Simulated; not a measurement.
# Pr2Cs2Cd2Se6, PBE: a self-consistent calculation at fixed positions

Program: an electronic-structure code (development build), plane waves with its own PAW datasets. The cell is strained, with displaced atoms. It was generated, and needn't be a real material.

## Input

Lengths are in Å, energies in eV and positions fractional. Keys for the starting density, mixing and convergence are left out.

```yaml
crystal:
  lattice:
    - [4.253259, -0.002717, 0.004146]
    - [2.13154, -7.702151, 0.013356]
    - [-0.010802, 0.016262, -11.14984]
  atoms:
    - { symbol: Pr, position: [0.019347, 0.99673, 0.0105], spin: 2.0 }
    - { symbol: Pr, position: [0.992614, 0.001036, 0.508662], spin: 2.0 }
    - { symbol: Cs, position: [0.76589, 0.511194, 0.756867] }
    - { symbol: Cs, position: [0.22814, 0.482165, 0.251697] }
    - { symbol: Cd, position: [0.455842, 0.089178, 0.744579] }
    - { symbol: Cd, position: [0.53624, 0.933654, 0.241749] }
    - { symbol: Se, position: [0.04841, 0.885748, 0.752916] }
    - { symbol: Se, position: [0.946144, 0.11868, 0.25249] }
    - { symbol: Se, position: [0.36773, 0.241018, 0.944112] }
    - { symbol: Se, position: [0.613031, 0.753634, 0.449219] }
    - { symbol: Se, position: [0.620724, 0.763096, 0.051108] }
    - { symbol: Se, position: [0.383364, 0.237493, 0.556416] }
kpoints:
  mp_grid: { grid: [5, 3, 2], shift: [0.0, 0.0, 0.5] }
magnetization:
  spin_polarized: true
scf:
  occupations: { method: methfessel_paxton, width: 0.0113 }
hamiltonian:
  pseudopotentials: { kind: paw }
  xc: pbe
basis:
  ecutwfc: 420
```

## Result

- Free energy: -74549.3361 eV per cell, -6212.4447 eV per atom (its zero depends on the PAW datasets)
- Energy extrapolated to zero smearing: -74549.3361 eV per cell
- Valence electrons: 180
- k-points at the start of the run: 15
- Spin: collinear
- Total spin moment of the cell: about 4.0 μB

Electrons near each atom are the smooth valence density's integral over a sphere (radii in Å: Pr 1.40, Cs 1.40, Cd 1.40, Se 1.40). The spheres may overlap, only waves up to 11 Å⁻¹ are summed, and the values aren't ionic charges. The spin moments are the program's own, from other spheres that don't overlap.

| Atom | Electrons | Spin moment, μB |
|---|---|---|
| Pr 1 | 10.48 | 1.99 |
| Pr 2 | 10.45 | 2.00 |
| Cs 3 | 6.70 | 0.00 |
| Cs 4 | 6.70 | 0.00 |
| Cd 5 | 19.02 | 0.00 |
| Cd 6 | 18.94 | 0.00 |
| Se 7 | 15.14 | -0.02 |
| Se 8 | 15.20 | -0.01 |
| Se 9 | 15.12 | -0.03 |
| Se 10 | 15.04 | -0.03 |
| Se 11 | 15.16 | -0.02 |
| Se 12 | 15.20 | -0.02 |

Long-wave Fourier components of the smooth valence density, as its integral over the cell times exp(-iG·r), in electrons:

| h k l | d, Å | Re | Im |
|---|---|---|---|
| 0 0 1 | 11.150 | 0.64 | 0.85 |
| 0 1 0 | 7.701 | 66.2 | -2.77 |
| 0 1 -1 | 6.345 | -14.8 | 2.04 |
| 0 1 1 | 6.328 | 16.1 | 0.34 |
| 0 0 2 | 5.575 | -11.7 | -3.83 |
| 0 1 -2 | 4.522 | -18.6 | 8.97 |
| 0 1 2 | 4.510 | -18.6 | -1.36 |
| 1 1 0 | 4.101 | -31.0 | -0.22 |
| 1 0 0 | 4.098 | -26.7 | -1.81 |
| 1 1 -1 | 3.852 | 18.1 | -0.80 |
| 0 2 0 | 3.850 | -6.28 | -2.69 |
| 1 0 -1 | 3.848 | -17.2 | -1.05 |
| 1 1 1 | 3.846 | -21.7 | -1.53 |
| 1 0 1 | 3.845 | 19.0 | -1.47 |

This state isn't known to be the ground state. An open f shell has many self-consistent states, and a run often ends in a higher one.
